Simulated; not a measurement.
# KAs4O5Br, PBE: a self-consistent calculation at fixed positions

Program: an electronic-structure code (development build), plane waves with its own PAW datasets. The cell is a crystal's, with a point defect. It was generated, and needn't be a real material.

## Input

Lengths are in Å, energies in eV and positions fractional. Keys for the starting density, mixing and convergence are left out.

```yaml
crystal:
  lattice:
    - [5.251384, -0.063523, -0.028001]
    - [-2.680704, 4.591381, -0.001467]
    - [-0.047698, -0.030424, 8.990073]
  atoms:
    - { symbol: K, position: [0.000242, 0.973725, 0.518692] }
    - { symbol: As, position: [0.332316, 0.673103, 0.193664] }
    - { symbol: As, position: [0.683145, 0.355614, 0.229007] }
    - { symbol: As, position: [0.353789, 0.675053, 0.796873] }
    - { symbol: As, position: [0.726528, 0.321521, 0.811136] }
    - { symbol: O, position: [0.545078, 0.054191, 0.317428] }
    - { symbol: O, position: [0.497653, 0.503785, 0.339873] }
    - { symbol: O, position: [0.010189, 0.49106, 0.306989] }
    - { symbol: O, position: [0.504159, 0.49881, 0.690332] }
    - { symbol: O, position: [0.515833, 0.995229, 0.67511] }
    - { symbol: Br, position: [0.990408, 0.997762, 0.004244] }
kpoints:
  mp_grid: { grid: [4, 4, 2], shift: [0.5, 0.5, 0.0] }
magnetization:
  spin_polarized: false
scf:
  occupations: { method: fermi_dirac }
  lower_state_search: "off"
hamiltonian:
  pseudopotentials: { kind: paw }
  xc: pbe
basis:
  ecutwfc: 420
```

## Result

- Free energy: -26580.3790 eV per cell, -2416.3981 eV per atom (its zero depends on the PAW datasets)
- Energy extrapolated to zero smearing: -26580.3774 eV per cell
- Valence electrons: 106
- k-points at the start of the run: 16
- Spin: not polarised

Electrons near each atom are the smooth valence density's integral over a sphere (radii in Å: K 1.40, As 1.40, O 0.95, Br 1.40). The spheres may overlap, only waves up to 11 Å⁻¹ are summed, and the values aren't ionic charges.

| Atom | Electrons |
|---|---|
| K 1 | 7.79 |
| As 2 | 14.26 |
| As 3 | 16.38 |
| As 4 | 14.57 |
| As 5 | 13.87 |
| O 6 | 5.88 |
| O 7 | 5.65 |
| O 8 | 5.94 |
| O 9 | 5.64 |
| O 10 | 5.67 |
| Br 11 | 6.00 |

Long-wave Fourier components of the smooth valence density, as its integral over the cell times exp(-iG·r), in electrons:

| h k l | d, Å | Re | Im |
|---|---|---|---|
| 0 0 1 | 8.989 | 2.02 | -4.86 |
| 1 -1 0 | 4.598 | -21.3 | 3.70 |
| 0 1 0 | 4.559 | -18.1 | 0.28 |
| 1 0 0 | 4.503 | -24.4 | 4.98 |
| 0 0 2 | 4.495 | -44.7 | 6.68 |
| 1 -1 -1 | 4.103 | -3.44 | -0.07 |
| 1 -1 1 | 4.084 | -13.2 | 6.72 |
| 0 1 -1 | 4.077 | -4.34 | -6.35 |
| 0 1 1 | 4.054 | -7.67 | 8.55 |
| 1 0 -1 | 4.046 | 0.24 | 2.01 |
| 1 0 1 | 4.006 | -0.32 | -3.67 |
| 1 -1 -2 | 3.224 | 29.2 | 4.21 |
| 0 1 -2 | 3.212 | 21.9 | 8.82 |
| 1 -1 2 | 3.205 | 32.6 | -9.34 |

This state isn't known to be the ground state.
